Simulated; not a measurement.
# Ta4Sn8, a composed functional: a self-consistent calculation at fixed positions

Program: an electronic-structure code (development build), plane waves with its own PAW datasets. The cell is a slab in vacuum. It was generated, and needn't be a real material.

## Input

Lengths are in Å, energies in eV and positions fractional. Keys for the starting density, mixing and convergence are left out.

```yaml
crystal:
  lattice:
    - [5.749944, 0.0, 0.0]
    - [1.340664, 9.859611, 0.0]
    - [0.0, 0.0, 20.7241192]
  atoms:
    - { symbol: Ta, position: [0.597811, 0.116501, 0.57646259] }
    - { symbol: Ta, position: [0.709835, 0.679085, 0.51525708] }
    - { symbol: Ta, position: [0.076408, 0.132942, 0.57723274] }
    - { symbol: Ta, position: [0.470463, 0.740552, 0.41015012] }
    - { symbol: Sn, position: [0.914813, 0.878469, 0.58984988] }
    - { symbol: Sn, position: [0.43351, 0.919999, 0.50130636] }
    - { symbol: Sn, position: [0.784137, 0.42381, 0.5759119] }
    - { symbol: Sn, position: [0.747969, 0.492648, 0.42041744] }
    - { symbol: Sn, position: [0.959579, 0.798034, 0.4167184] }
    - { symbol: Sn, position: [0.804928, 0.120416, 0.46737633] }
    - { symbol: Sn, position: [0.226518, 0.573855, 0.50468633] }
    - { symbol: Sn, position: [0.342981, 0.31003, 0.47707732] }
kpoints:
  mp_grid: { grid: [3, 2, 1], shift: [0.5, 0.5, 0.0] }
magnetization:
  spin_polarized: false
scf:
  occupations: { method: cold, width: 0.0748 }
  lower_state_search: "off"
hamiltonian:
  pseudopotentials: { kind: paw }
  xc: { exchange: r2scan, correlation: pbesol }
efield:
  axis: 3
  dipole_correction: true
basis:
  ecutwfc: 500
```

## Result

- Free energy: -88195.0256 eV per cell, -7349.5855 eV per atom (its zero depends on the PAW datasets)
- Energy extrapolated to zero smearing: -88195.0294 eV per cell
- Valence electrons: 164
- k-points at the start of the run: 3
- Spin: not polarised

Electrons near each atom are the smooth valence density's integral over a sphere (radii in Å: Ta 1.40, Sn 1.40). The spheres may overlap, only waves up to 11 Å⁻¹ are summed, and the values aren't ionic charges.

| Atom | Electrons |
|---|---|
| Ta 1 | 11.21 |
| Ta 2 | 11.34 |
| Ta 3 | 11.02 |
| Ta 4 | 11.27 |
| Sn 5 | 12.29 |
| Sn 6 | 12.47 |
| Sn 7 | 12.13 |
| Sn 8 | 12.27 |
| Sn 9 | 12.26 |
| Sn 10 | 12.36 |
| Sn 11 | 12.26 |
| Sn 12 | 12.21 |

Long-wave Fourier components of the smooth valence density, as its integral over the cell times exp(-iG·r), in electrons:

| h k l | d, Å | Re | Im |
|---|---|---|---|
| 0 0 1 | 20.724 | -149 | 2.18 |
| 0 0 2 | 10.362 | 109 | -3.40 |
| 0 1 0 | 9.860 | 4.28 | 11.9 |
| 0 1 1 | 8.903 | 9.88 | 0.48 |
| 0 1 -1 | 8.903 | -16.2 | -20.0 |
| 0 1 2 | 7.143 | -20.5 | -12.0 |
| 0 1 -2 | 7.143 | 21.2 | 21.0 |
| 0 0 3 | 6.908 | -59.5 | 3.14 |
| 1 0 0 | 5.697 | 0.27 | 26.6 |
| 0 1 3 | 5.658 | 23.4 | 17.9 |
| 0 1 -3 | 5.658 | -17.8 | -15.3 |
| 1 0 1 | 5.494 | -0.90 | -15.8 |
| 1 0 -1 | 5.494 | 4.18 | -28.7 |
| 1 1 0 | 5.249 | 2.58 | 0.10 |

This state isn't known to be the ground state.
